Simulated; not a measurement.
# IrLa2Ge8, r2SCAN: a self-consistent calculation at fixed positions

Program: an electronic-structure code (development build), plane waves with its own PAW datasets. The cell is a known structure type with other elements put in, then strained and with its atoms displaced. It was generated, and needn't be a real material.

## Input

Lengths are in Å, energies in eV and positions fractional. Keys for the starting density, mixing and convergence are left out.

```yaml
crystal:
  lattice:
    - [4.262787, 0.044601, 0.019674]
    - [0.044601, 4.289868, 0.00459]
    - [0.051471, 0.01201, 11.071319]
  atoms:
    - { symbol: Ir, position: [0.02579, 0.007206, 0.493058] }
    - { symbol: La, position: [0.990914, 0.991131, 0.807326] }
    - { symbol: La, position: [0.00187, 0.983525, 0.195393] }
    - { symbol: Ge, position: [0.52496, 0.991386, 0.005198] }
    - { symbol: Ge, position: [0.99818, 0.497666, 0.009173] }
    - { symbol: Ge, position: [0.029717, 0.513289, 0.627832] }
    - { symbol: Ge, position: [0.518561, 0.992338, 0.619728] }
    - { symbol: Ge, position: [0.986234, 0.53856, 0.380025] }
    - { symbol: Ge, position: [0.480992, 0.984238, 0.376179] }
    - { symbol: Ge, position: [0.496286, 0.517774, 0.78821] }
    - { symbol: Ge, position: [0.468084, 0.494508, 0.19734] }
kpoints:
  mp_grid: { grid: [4, 4, 2], shift: [0.0, 0.5, 0.5] }
magnetization:
  spin_polarized: false
scf:
  occupations: { method: fermi_dirac }
  lower_state_search: "off"
hamiltonian:
  pseudopotentials: { kind: paw }
  xc: r2scan
basis:
  ecutwfc: 500
```

## Result

- Free energy: -58903.6845 eV per cell, -5354.8804 eV per atom (its zero depends on the PAW datasets)
- Energy extrapolated to zero smearing: -58903.6425 eV per cell
- Valence electrons: 151
- k-points at the start of the run: 16
- Spin: not polarised

Electrons near each atom are the smooth valence density's integral over a sphere (radii in Å: Ir 1.40, La 1.40, Ge 1.40). The spheres may overlap, only waves up to 11 Å⁻¹ are summed, and the values aren't ionic charges.

| Atom | Electrons |
|---|---|
| Ir 1 | 16.46 |
| La 2 | 8.43 |
| La 3 | 8.49 |
| Ge 4 | 12.93 |
| Ge 5 | 12.91 |
| Ge 6 | 13.08 |
| Ge 7 | 13.11 |
| Ge 8 | 13.22 |
| Ge 9 | 13.25 |
| Ge 10 | 12.99 |
| Ge 11 | 12.95 |

Long-wave Fourier components of the smooth valence density, as its integral over the cell times exp(-iG·r), in electrons:

| h k l | d, Å | Re | Im |
|---|---|---|---|
| 0 0 1 | 11.071 | -13.4 | -1.43 |
| 0 0 2 | 5.535 | 7.42 | -2.61 |
| 0 1 0 | 4.289 | 3.42 | 7.14 |
| 1 0 0 | 4.262 | 3.13 | -3.57 |
| 0 1 1 | 4.002 | -14.7 | -3.52 |
| 0 1 -1 | 3.997 | -15.2 | -0.93 |
| 1 0 1 | 3.990 | -15.9 | 3.01 |
| 1 0 -1 | 3.965 | -12.0 | 4.84 |
| 0 0 3 | 3.690 | 13.0 | -6.93 |
| 0 1 2 | 3.394 | 18.9 | 2.18 |
| 1 0 2 | 3.392 | 18.8 | 3.88 |
| 0 1 -2 | 3.387 | 24.3 | -4.78 |
| 1 0 -2 | 3.362 | 21.7 | -0.34 |
| 1 1 0 | 3.055 | -20.5 | 3.62 |

This state isn't known to be the ground state.
